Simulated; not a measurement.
# Ru2N2, PBE +U: a self-consistent calculation at fixed positions

Program: an electronic-structure code (development build), plane waves with its own PAW datasets. The cell is a known structure type with other elements put in, at an estimated volume. It was generated, and needn't be a real material.

## Input

Lengths are in Å, energies in eV and positions fractional. Keys for the starting density, mixing and convergence are left out.

```yaml
crystal:
  lattice:
    - [4.24802808, 2.12401404, 2.12401404]
    - [2.12401404, 4.24802808, 2.12401404]
    - [2.12401404, 2.12401404, 4.24802808]
  atoms:
    - { symbol: Ru, position: [0.0, 0.0, 0.0], spin: 5.0 }
    - { symbol: Ru, position: [0.5, 0.5, 0.5], spin: 5.0 }
    - { symbol: "N", position: [0.25, 0.25, 0.25] }
    - { symbol: "N", position: [0.75, 0.75, 0.75] }
kpoints:
  mp_grid: { grid: [7, 7, 7], shift: [0.5, 0.5, 0.5] }
magnetization:
  spin_polarized: true
scf:
  occupations: { method: gaussian, width: 0.0261 }
hamiltonian:
  pseudopotentials: { kind: paw }
  xc: pbe
  hubbard:
    projectors: all-electron-ortho-atomic
    sites: [{ species: Ru, l: d, u_eff: 3.82 }]
basis:
  ecutwfc: 420
```

## Result

- Free energy: -12515.3048 eV per cell, -3128.8262 eV per atom (its zero depends on the PAW datasets)
- Energy extrapolated to zero smearing: -12515.3046 eV per cell
- Valence electrons: 42
- k-points at the start of the run: 172 (the crystal's symmetry wasn't imposed)
- Spin: collinear
- Total spin moment of the cell: about 2.2 μB

Electrons near each atom are the smooth valence density's integral over a sphere (radii in Å: Ru 1.40, N 1.02). The spheres may overlap, only waves up to 11 Å⁻¹ are summed, and the values aren't ionic charges. The spin moments are the program's own, from other spheres that don't overlap.

| Atom | Electrons | Spin moment, μB |
|---|---|---|
| Ru 1 | 15.57 | 0.77 |
| Ru 2 | 15.55 | 0.81 |
| N 3 | 5.04 | 0.11 |
| N 4 | 5.04 | 0.11 |

Long-wave Fourier components of the smooth valence density, as its integral over the cell times exp(-iG·r), in electrons:

| h k l | d, Å | Re | Im |
|---|---|---|---|
| 0 0 1 | 2.562 | 0.09 | 0.00 |
| 0 1 0 | 2.562 | 0.05 | 0.00 |
| 1 0 0 | 2.562 | 0.09 | 0.00 |
| 0 1 1 | 2.453 | 10.0 | 0.00 |
| 1 0 1 | 2.453 | 10.1 | 0.00 |
| 1 1 0 | 2.453 | 10.0 | 0.00 |
| 2 2 2 | 2.453 | 10.1 | 0.00 |
| 1 1 2 | 2.124 | 17.3 | 0.00 |
| 1 2 1 | 2.124 | 17.2 | 0.00 |
| 2 1 1 | 2.124 | 17.3 | 0.00 |
| 1 2 2 | 1.949 | -0.12 | 0.00 |
| 2 1 2 | 1.949 | -0.03 | 0.00 |
| 2 2 1 | 1.949 | -0.12 | 0.00 |
| 2 3 2 | 1.635 | -0.22 | 0.00 |

This state isn't known to be the ground state.
